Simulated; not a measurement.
# Cl2, r2SCAN: a self-consistent calculation at fixed positions

Program: an electronic-structure code (development build), plane waves with its own PAW datasets. The system is an isolated atom, molecule or cluster in a periodic box.

## Input

Lengths are in Å, energies in eV and positions fractional. Keys for the starting density, mixing and convergence are left out.

```yaml
crystal:
  lattice:
    - [11.421489, 0.0, 0.0]
    - [0.0, 11.726199, 0.0]
    - [0.0, 0.0, 12.999371]
  atoms:
    - { symbol: Cl, position: [0.018854, 0.864314, 0.456215] }
    - { symbol: Cl, position: [0.097234, 0.84012, 0.661984] }
kpoints:
  mp_grid: { grid: [1, 1, 1], shift: [0.0, 0.0, 0.0] }
magnetization:
  spin_polarized: false
scf:
  occupations: { method: gaussian, width: 0.1046 }
  lower_state_search: "off"
hamiltonian:
  pseudopotentials: { kind: paw }
  xc: r2scan
basis:
  ecutwfc: 500
```

## Result

- Free energy: -2164.7678 eV per cell, -1082.3839 eV per atom (its zero depends on the PAW datasets)
- Energy extrapolated to zero smearing: -2164.7662 eV per cell
- Valence electrons: 14
- k-points at the start of the run: 1
- Spin: not polarised

Electrons near each atom are the smooth valence density's integral over a sphere (radii in Å: Cl 1.28). The spheres may overlap, only waves up to 11 Å⁻¹ are summed, and the values aren't ionic charges.

| Atom | Electrons |
|---|---|
| Cl 1 | 5.82 |
| Cl 2 | 5.82 |

Long-wave Fourier components of the smooth valence density, as its integral over the cell times exp(-iG·r), in electrons:

| h k l | d, Å | Re | Im |
|---|---|---|---|
| 0 0 1 | 12.999 | -10.1 | 3.92 |
| 0 1 0 | 11.726 | 7.94 | 10.6 |
| 1 0 0 | 11.421 | 12.0 | -4.59 |
| 0 1 1 | 8.707 | -9.16 | -5.71 |
| 0 1 -1 | 8.707 | -2.59 | -9.32 |
| 1 0 1 | 8.580 | -6.01 | 5.44 |
| 1 0 -1 | 8.580 | -11.7 | -0.08 |
| 1 1 0 | 8.182 | 10.5 | 6.64 |
| 1 -1 0 | 8.182 | 3.28 | -11.5 |
| 1 1 1 | 6.924 | -8.23 | -1.60 |
| 1 1 -1 | 6.924 | -6.40 | -8.68 |
| 1 -1 1 | 6.924 | 0.65 | 6.95 |
| 1 -1 -1 | 6.924 | -6.93 | 9.14 |
| 0 0 2 | 6.500 | 2.51 | -2.30 |

This state isn't known to be the ground state.
